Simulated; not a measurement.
# Te2SbAgPr2SO6, PBE: a self-consistent calculation at fixed positions

Program: an electronic-structure code (development build), plane waves with its own PAW datasets. The cell is a stack of two films. It was generated, and needn't be a real material.

## Input

Lengths are in Å, energies in eV and positions fractional. Keys for the starting density, mixing and convergence are left out.

```yaml
crystal:
  lattice:
    - [5.066464, -0.057808, -0.009763]
    - [-0.047262, 4.126307, 0.106048]
    - [-0.020939, 0.278211, 11.027256]
  atoms:
    - { symbol: Te, position: [0.399325, 0.095381, 0.117863] }
    - { symbol: Te, position: [0.90567, 0.593921, 0.347752] }
    - { symbol: Sb, position: [0.906666, 0.087875, 0.116341] }
    - { symbol: Ag, position: [0.404484, 0.594883, 0.347271] }
    - { symbol: Pr, position: [0.808388, 0.646868, 0.692881] }
    - { symbol: Pr, position: [0.306216, 0.152185, 0.534056] }
    - { symbol: S, position: [0.304673, 0.154714, 0.85849] }
    - { symbol: O, position: [0.516125, 0.970038, 0.802796] }
    - { symbol: O, position: [0.092724, 0.329825, 0.799347] }
    - { symbol: O, position: [0.091079, 0.965711, 0.913585] }
    - { symbol: O, position: [0.51732, 0.331368, 0.911824] }
    - { symbol: O, position: [0.307847, 0.651487, 0.619158] }
    - { symbol: O, position: [0.802962, 0.150843, 0.605039] }
kpoints:
  mp_grid: { grid: [4, 5, 2], shift: [0.5, 0.0, 0.5] }
magnetization:
  spin_polarized: false
scf:
  occupations: { method: fermi_dirac }
  lower_state_search: "off"
hamiltonian:
  pseudopotentials: { kind: paw }
  xc: pbe
basis:
  ecutwfc: 420
```

## Result

- Free energy: -46207.0145 eV per cell, -3554.3857 eV per atom (its zero depends on the PAW datasets)
- Energy extrapolated to zero smearing: -46206.5525 eV per cell
- Valence electrons: 134
- k-points at the start of the run: 20
- Spin: not polarised

Electrons near each atom are the smooth valence density's integral over a sphere (radii in Å: Te 1.40, Sb 1.40, Ag 1.40, Pr 1.40, S 1.32, O 0.95). The spheres may overlap, only waves up to 11 Å⁻¹ are summed, and the values aren't ionic charges.

| Atom | Electrons |
|---|---|
| Te 1 | 14.36 |
| Te 2 | 14.24 |
| Sb 3 | 13.17 |
| Ag 4 | 18.28 |
| Pr 5 | 10.44 |
| Pr 6 | 10.50 |
| S 7 | 10.86 |
| O 8 | 5.97 |
| O 9 | 6.06 |
| O 10 | 6.01 |
| O 11 | 6.01 |
| O 12 | 5.64 |
| O 13 | 5.64 |

Long-wave Fourier components of the smooth valence density, as its integral over the cell times exp(-iG·r), in electrons:

| h k l | d, Å | Re | Im |
|---|---|---|---|
| 0 0 1 | 11.016 | -5.13 | -4.29 |
| 0 0 2 | 5.508 | -8.98 | 1.93 |
| 1 0 0 | 5.066 | -6.25 | -11.7 |
| 1 0 -1 | 4.607 | 2.72 | -2.11 |
| 1 0 1 | 4.597 | -0.37 | 2.48 |
| 0 1 0 | 4.122 | 3.56 | -7.25 |
| 0 1 1 | 3.926 | 33.9 | -11.8 |
| 0 1 -1 | 3.797 | 20.6 | -25.2 |
| 1 0 -2 | 3.734 | -11.0 | -3.32 |
| 1 0 2 | 3.723 | 6.20 | -13.3 |
| 0 0 3 | 3.672 | 5.72 | -8.63 |
| 0 1 2 | 3.384 | -1.06 | -42.4 |
| 1 -1 0 | 3.233 | 5.46 | -3.82 |
| 0 1 -2 | 3.222 | 28.3 | 15.7 |

This state isn't known to be the ground state.
